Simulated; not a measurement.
# SbCeNi, r2SCAN: a self-consistent calculation at fixed positions

Program: an electronic-structure code (development build), plane waves with its own PAW datasets. The cell is a known structure type with other elements put in, then strained and with its atoms displaced. It was generated, and needn't be a real material.

## Input

Lengths are in Å, energies in eV and positions fractional. Keys for the starting density, mixing and convergence are left out.

```yaml
crystal:
  lattice:
    - [0.084202, 3.250038, 3.245719]
    - [3.31301, 0.003847, 3.326075]
    - [3.313563, 3.330947, 0.003294]
  atoms:
    - { symbol: Sb, position: [0.000456, 0.969348, 0.043147] }
    - { symbol: Ce, position: [0.510392, 0.481927, 0.471922] }
    - { symbol: Ni, position: [0.221032, 0.233836, 0.286249] }
kpoints:
  mp_grid: { grid: [5, 5, 5], shift: [0.0, 0.5, 0.5] }
magnetization:
  spin_polarized: false
scf:
  occupations: { method: methfessel_paxton, width: 0.0113 }
  lower_state_search: standard
hamiltonian:
  pseudopotentials: { kind: paw }
  xc: r2scan
basis:
  ecutwfc: 500
```

## Result

- Free energy: -18936.2948 eV per cell, -6312.0983 eV per atom (its zero depends on the PAW datasets)
- Energy extrapolated to zero smearing: -18936.2948 eV per cell
- Valence electrons: 45
- k-points at the start of the run: 63
- Spin: not polarised

Electrons near each atom are the smooth valence density's integral over a sphere (radii in Å: Sb 1.40, Ce 1.40, Ni 1.38). The spheres may overlap, only waves up to 11 Å⁻¹ are summed, and the values aren't ionic charges.

| Atom | Electrons |
|---|---|
| Sb 1 | 13.20 |
| Ce 2 | 9.40 |
| Ni 3 | 17.67 |

Long-wave Fourier components of the smooth valence density, as the integral over the cell of the density times exp(-iG·r), in electrons:

| h k l | d, Å | Re | Im |
|---|---|---|---|
| 1 1 1 | 3.824 | 3.53 | 12.8 |
| 0 0 1 | 3.818 | 0.49 | -18.7 |
| 0 1 0 | 3.817 | 5.60 | -13.7 |
| 1 0 0 | 3.694 | 6.99 | -14.3 |
| 1 0 1 | 3.287 | 0.16 | -1.36 |
| 1 1 0 | 3.283 | 0.94 | -1.95 |
| 0 1 1 | 3.269 | 0.36 | 2.55 |
| 0 1 -1 | 2.351 | 20.2 | 6.80 |
| 1 1 2 | 2.349 | 20.7 | -3.42 |
| 1 2 1 | 2.347 | 21.1 | 3.50 |
| 2 1 1 | 2.295 | 20.5 | 2.58 |
| 1 -1 0 | 2.288 | 20.6 | -0.79 |
| 1 0 -1 | 2.287 | 19.6 | 5.87 |
| 1 0 2 | 2.004 | 6.35 | 6.60 |

This state isn't known to be the ground state. Spin polarisation was switched off, and a magnetic state may lie much lower.
